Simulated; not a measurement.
# S4Nb2Na2, r2SCAN: a self-consistent calculation at fixed positions

Program: an electronic-structure code (development build), plane waves with its own PAW datasets. The cell is strained, with displaced atoms. It was generated, and needn't be a real material. It carries a charge of +2 e.

## Input

Lengths are in Å, energies in eV and positions fractional. Keys for the starting density, mixing and convergence are left out.

```yaml
crystal:
  lattice:
    - [1.610192, 2.842215, 0.016013]
    - [-1.67792, 2.881318, 0.025868]
    - [-0.042512, 0.104305, 14.149333]
  atoms:
    - { symbol: S, position: [0.323246, 0.330927, 0.142166] }
    - { symbol: S, position: [0.679628, 0.6678, 0.642364] }
    - { symbol: S, position: [0.342289, 0.300528, 0.356471] }
    - { symbol: S, position: [0.680531, 0.697279, 0.859436] }
    - { symbol: Nb, position: [0.989515, 0.027211, 0.252299] }
    - { symbol: Nb, position: [0.989302, 0.006078, 0.746261] }
    - { symbol: Na, position: [0.961322, 0.006584, 0.997445] }
    - { symbol: Na, position: [0.038946, 0.961928, 0.499097] }
kpoints:
  mp_grid: { grid: [6, 6, 2], shift: [0.5, 0.5, 0.0] }
magnetization:
  spin_polarized: false
scf:
  occupations: { method: fermi_dirac }
  lower_state_search: "off"
hamiltonian:
  pseudopotentials: { kind: paw }
  xc: r2scan
total_charge: 2
basis:
  ecutwfc: 500
```

## Result

- Free energy: -15759.0312 eV per cell, -1969.8789 eV per atom (its zero depends on the PAW datasets)
- Energy extrapolated to zero smearing: -15758.9559 eV per cell
- Valence electrons: 66
- k-points at the start of the run: 36
- Spin: not polarised

Electrons near each atom are the smooth valence density's integral over a sphere (radii in Å: S 1.32, Nb 1.40, Na 1.40). The spheres may overlap, only waves up to 11 Å⁻¹ are summed, and the values aren't ionic charges.

| Atom | Electrons |
|---|---|
| S 1 | 5.46 |
| S 2 | 5.55 |
| S 3 | 5.57 |
| S 4 | 5.44 |
| Nb 5 | 11.44 |
| Nb 6 | 11.39 |
| Na 7 | 8.32 |
| Na 8 | 8.31 |

Long-wave Fourier components of the smooth valence density, as the integral over the cell of the density times exp(-iG·r), in electrons:

| h k l | d, Å | Re | Im |
|---|---|---|---|
| 0 0 1 | 14.148 | -0.38 | 0.03 |
| 0 0 2 | 7.074 | -10.3 | 0.16 |
| 0 0 3 | 4.716 | 1.19 | 0.46 |
| 0 0 4 | 3.537 | 17.6 | 0.94 |
| 0 1 0 | 2.880 | 21.7 | -0.08 |
| 1 1 0 | 2.861 | 19.6 | 1.02 |
| 0 0 5 | 2.830 | -1.43 | 0.35 |
| 0 1 1 | 2.829 | -7.70 | -1.44 |
| 1 0 0 | 2.822 | 20.8 | 1.01 |
| 0 1 -1 | 2.815 | 7.47 | -1.67 |
| 1 1 1 | 2.812 | 4.35 | 1.52 |
| 1 1 -1 | 2.796 | -5.32 | 1.67 |
| 1 0 1 | 2.768 | -6.44 | 3.36 |
| 1 0 -1 | 2.766 | 6.25 | 2.70 |

This state isn't known to be the ground state.
